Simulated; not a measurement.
# SrN, PBE: a self-consistent calculation at fixed positions

Program: an electronic-structure code (development build), plane waves with its own PAW datasets. The cell is a known structure type with other elements put in, then strained and with its atoms displaced. It was generated, and needn't be a real material.

## Input

Lengths are in Å, energies in eV and positions fractional. Keys for the starting density, mixing and convergence are left out.

```yaml
crystal:
  lattice:
    - [-0.040951, 2.564025, 2.608753]
    - [2.391901, 0.044215, 2.523587]
    - [2.436168, 2.523125, -5.2e-05]
  atoms:
    - { symbol: Sr, position: [0.003161, 0.991366, 0.060404] }
    - { symbol: "N", position: [0.50948, 0.494985, 0.511905] }
kpoints:
  mp_grid: { grid: [6, 6, 6], shift: [0.5, 0.0, 0.5] }
magnetization:
  spin_polarized: false
scf:
  occupations: { method: cold, width: 0.0216 }
  lower_state_search: "off"
hamiltonian:
  pseudopotentials: { kind: paw }
  xc: pbe
basis:
  ecutwfc: 420
```

## Result

- Free energy: -3927.8179 eV per cell, -1963.9090 eV per atom (its zero depends on the PAW datasets)
- Energy extrapolated to zero smearing: -3927.8179 eV per cell
- Valence electrons: 15
- k-points at the start of the run: 108
- Spin: not polarised

Electrons near each atom are the smooth valence density's integral over a sphere (radii in Å: Sr 1.40, N 1.02). The spheres may overlap, only waves up to 11 Å⁻¹ are summed, and the values aren't ionic charges.

| Atom | Electrons |
|---|---|
| Sr 1 | 8.36 |
| N 2 | 4.68 |

Long-wave Fourier components of the smooth valence density, as the integral over the cell of the density times exp(-iG·r), in electrons:

| h k l | d, Å | Re | Im |
|---|---|---|---|
| 1 0 0 | 2.956 | 1.18 | 0.12 |
| 0 0 1 | 2.896 | 0.82 | -1.41 |
| 1 1 1 | 2.892 | 0.88 | -1.17 |
| 0 1 0 | 2.827 | 1.06 | 0.13 |
| 1 1 0 | 2.564 | 6.76 | 0.04 |
| 1 0 1 | 2.520 | 6.30 | -1.81 |
| 0 1 1 | 2.433 | 6.16 | -1.21 |
| 2 1 1 | 1.828 | 3.26 | -0.89 |
| 1 0 -1 | 1.796 | 3.17 | 0.60 |
| 0 1 -1 | 1.768 | 2.95 | 0.81 |
| 1 1 2 | 1.753 | 2.65 | -1.26 |
| 1 -1 0 | 1.749 | 3.03 | -0.25 |
| 1 2 1 | 1.736 | 2.91 | -0.52 |
| 2 1 0 | 1.565 | -0.11 | 0.11 |

This state isn't known to be the ground state.
